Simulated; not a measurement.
# Br2Lu2O2, B3LYP5: a self-consistent calculation at fixed positions

Program: an electronic-structure code (development build), plane waves with its own PAW datasets. The cell is a crystal's, with a point defect. It was generated, and needn't be a real material.

## Input

Lengths are in Å, energies in eV and positions fractional. Keys for the starting density, mixing and convergence are left out.

```yaml
crystal:
  lattice:
    - [3.630191, 0.012656, -0.001855]
    - [0.012656, 3.673312, -0.008716]
    - [-0.004117, -0.019341, 8.145339]
  atoms:
    - { symbol: Br, position: [0.796902, 0.749903, 0.400217] }
    - { symbol: Lu, position: [0.251796, 0.247269, 0.643033] }
    - { symbol: Lu, position: [0.225826, 0.299521, 0.187353] }
    - { symbol: Br, position: [0.838031, 0.7296, 0.837139] }
    - { symbol: O, position: [0.704113, 0.289075, 0.480146] }
    - { symbol: O, position: [0.264061, 0.76494, 0.510033] }
kpoints:
  mp_grid: { grid: [3, 3, 1], shift: [0, 0, 0] }
magnetization:
  spin_polarized: false
scf:
  occupations: { method: fermi_dirac, width: 0.0304 }
hamiltonian:
  pseudopotentials: { kind: paw }
  xc: b3lyp5
basis:
  ecutwfc: 420
```

## Result

The hybrid ran on the mesh above. Its free energy and density were then corrected to a 5×5×3 mesh, by adding the change that a BLYP run showed between the two meshes.

- Free energy: -36187.1473 eV per cell, -6031.1912 eV per atom (its zero depends on the PAW datasets)
- Valence electrons: 76
- k-points at the start of the run: 5
- Spin: not polarised

Electrons near each atom are the smooth valence density's integral over a sphere (radii in Å: Br 1.40, Lu 1.40, O 0.95). The spheres may overlap, only waves up to 11 Å⁻¹ are summed, and the values aren't ionic charges.

| Atom | Electrons |
|---|---|
| Br 1 | 6.94 |
| Lu 2 | 23.21 |
| Lu 3 | 22.73 |
| Br 4 | 6.20 |
| O 5 | 5.86 |
| O 6 | 5.90 |

Long-wave Fourier components of the smooth valence density, as the integral over the cell of the density times exp(-iG·r), in electrons:

| h k l | d, Å | Re | Im |
|---|---|---|---|
| 0 0 1 | 8.145 | -18.9 | -2.04 |
| 0 0 2 | 4.073 | -9.22 | -25.0 |
| 0 1 0 | 3.673 | -6.67 | -29.1 |
| 1 0 0 | 3.630 | 3.88 | -30.9 |
| 0 1 -1 | 3.354 | 1.62 | -1.48 |
| 0 1 1 | 3.342 | -5.35 | 8.80 |
| 1 0 -1 | 3.317 | 5.06 | 5.34 |
| 1 0 1 | 3.314 | 1.15 | 2.27 |
| 0 1 -2 | 2.734 | 32.7 | 11.6 |
| 0 1 2 | 2.721 | -26.4 | 16.9 |
| 0 0 3 | 2.715 | -10.0 | 10.9 |
| 1 0 -2 | 2.711 | 28.7 | 14.3 |
| 1 0 2 | 2.708 | -36.1 | 14.3 |
| 1 1 0 | 2.591 | -26.8 | 3.25 |

This state isn't known to be the ground state.
